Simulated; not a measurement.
# Al2O2Cl2, r2SCAN: a self-consistent calculation at fixed positions

Program: an electronic-structure code (development build), plane waves with its own PAW datasets. The cell is disordered. It was generated, and needn't be a real material.

## Input

Lengths are in Å, energies in eV and positions fractional. Keys for the starting density, mixing and convergence are left out.

```yaml
crystal:
  lattice:
    - [4.664104, 0.233231, 0.498282]
    - [-0.001788, 4.270484, -0.216473]
    - [-0.509156, 0.932236, 5.296921]
  atoms:
    - { symbol: Al, position: [0.225667, 0.603948, 0.484133] }
    - { symbol: Al, position: [0.7408, 0.285886, 0.293389] }
    - { symbol: O, position: [0.86368, 0.210952, 0.750943] }
    - { symbol: O, position: [0.718193, 0.768754, 0.580099] }
    - { symbol: Cl, position: [0.570591, 0.841915, 0.995071] }
    - { symbol: Cl, position: [0.237707, 0.360771, 0.999296] }
kpoints:
  mp_grid: { grid: [4, 4, 4], shift: [0.5, 0.5, 0.0] }
magnetization:
  spin_polarized: false
scf:
  occupations: { method: fermi_dirac }
  lower_state_search: "off"
hamiltonian:
  pseudopotentials: { kind: paw }
  xc: r2scan
basis:
  ecutwfc: 500
```

## Result

- Free energy: -4377.1198 eV per cell, -729.5200 eV per atom (its zero depends on the PAW datasets)
- Energy extrapolated to zero smearing: -4377.0465 eV per cell
- Valence electrons: 32
- k-points at the start of the run: 32
- Spin: not polarised

Electrons near each atom are the smooth valence density's integral over a sphere (radii in Å: Al 1.40, O 0.95, Cl 1.28). The spheres may overlap, only waves up to 11 Å⁻¹ are summed, and the values aren't ionic charges.

| Atom | Electrons |
|---|---|
| Al 1 | 1.47 |
| Al 2 | 1.43 |
| O 3 | 5.31 |
| O 4 | 5.35 |
| Cl 5 | 6.14 |
| Cl 6 | 6.15 |

Long-wave Fourier components of the smooth valence density, as the integral over the cell of the density times exp(-iG·r), in electrons:

| h k l | d, Å | Re | Im |
|---|---|---|---|
| 0 0 1 | 5.361 | 4.44 | 6.72 |
| 1 0 0 | 4.691 | -1.79 | 6.40 |
| 0 1 0 | 4.240 | 0.24 | 0.14 |
| 1 0 1 | 3.555 | -8.17 | -3.41 |
| 0 1 1 | 3.543 | 1.55 | -2.31 |
| 1 0 -1 | 3.507 | 2.80 | -8.84 |
| 1 1 0 | 3.213 | -6.22 | -1.91 |
| 0 1 -1 | 3.144 | -2.21 | -5.35 |
| 1 -1 0 | 3.082 | 3.26 | 11.3 |
| 1 1 1 | 2.889 | 0.35 | 1.78 |
| 1 -1 -1 | 2.769 | 2.44 | 4.08 |
| 0 0 2 | 2.680 | 4.07 | -3.09 |
| 1 1 -1 | 2.640 | -3.35 | -1.28 |
| 1 -1 1 | 2.584 | -5.32 | 2.93 |

This state isn't known to be the ground state.
